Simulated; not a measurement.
# ReO6Sr2In, a composed functional: a self-consistent calculation at fixed positions

Program: an electronic-structure code (development build), plane waves with its own PAW datasets. The cell is a known structure type with other elements put in, at an estimated volume. It was generated, and needn't be a real material.

## Input

Lengths are in Å, energies in eV and positions fractional. Keys for the starting density, mixing and convergence are left out.

```yaml
crystal:
  lattice:
    - [0.0, 5.66692212, 0.0]
    - [5.66692212, 0.0, 0.0]
    - [2.83346156, 2.83346156, -4.06609459]
  atoms:
    - { symbol: Re, position: [0.5, 0.5, 0.0] }
    - { symbol: O, position: [0.257, 0.257, 0.486] }
    - { symbol: O, position: [0.743, 0.743, 0.514] }
    - { symbol: O, position: [0.2238, 0.2934, 0.0] }
    - { symbol: O, position: [0.2934, 0.7762, 0.0] }
    - { symbol: O, position: [0.7762, 0.7066, 0.0] }
    - { symbol: O, position: [0.7066, 0.2238, 0.0] }
    - { symbol: Sr, position: [0.75, 0.25, 0.5] }
    - { symbol: Sr, position: [0.25, 0.75, 0.5] }
    - { symbol: In, position: [0.0, 0.0, 0.0] }
kpoints:
  mp_grid: { grid: [4, 4, 5], shift: [0.0, 0.0, 0.0] }
magnetization:
  spin_polarized: false
scf:
  occupations: { method: fermi_dirac }
  lower_state_search: "off"
hamiltonian:
  pseudopotentials: { kind: paw }
  xc: { exchange: { b88: 0.32, rpbe: 0.68 }, correlation: lyp }
basis:
  ecutwfc: 420
```

## Result

- Free energy: -27010.9473 eV per cell, -2701.0947 eV per atom (its zero depends on the PAW datasets)
- Energy extrapolated to zero smearing: -27010.8159 eV per cell
- Valence electrons: 84
- k-points at the start of the run: 42
- Spin: not polarised

Electrons near each atom are the smooth valence density's integral over a sphere (radii in Å: Re 1.40, O 0.95, Sr 1.40, In 1.40). The spheres may overlap, only waves up to 11 Å⁻¹ are summed, and the values aren't ionic charges.

| Atom | Electrons |
|---|---|
| Re 1 | 14.39 |
| O 2 | 5.76 |
| O 3 | 5.76 |
| O 4 | 5.78 |
| O 5 | 5.78 |
| O 6 | 5.78 |
| O 7 | 5.78 |
| Sr 8 | 8.03 |
| Sr 9 | 8.03 |
| In 10 | 11.95 |

Long-wave Fourier components of the smooth valence density, as the integral over the cell of the density times exp(-iG·r), in electrons:

| h k l | d, Å | Re | Im |
|---|---|---|---|
| 0 1 0 | 4.649 | -2.87 | 0.00 |
| 0 1 1 | 4.649 | -2.87 | 0.00 |
| 1 0 0 | 4.649 | -2.87 | 0.00 |
| 1 0 1 | 4.649 | -2.87 | 0.00 |
| 0 0 1 | 4.066 | 17.7 | 0.00 |
| 1 -1 0 | 4.007 | 16.6 | 0.00 |
| 1 1 1 | 4.007 | 16.6 | 0.00 |
| 1 1 0 | 2.854 | 14.0 | 0.00 |
| 1 1 2 | 2.854 | 14.0 | 0.00 |
| 1 -1 1 | 2.854 | 14.0 | 0.00 |
| 1 -1 -1 | 2.854 | 14.0 | 0.00 |
| 0 2 1 | 2.833 | 16.4 | 0.00 |
| 2 0 1 | 2.833 | 16.4 | 0.00 |
| 0 1 -1 | 2.445 | 0.10 | 0.00 |

This state isn't known to be the ground state.
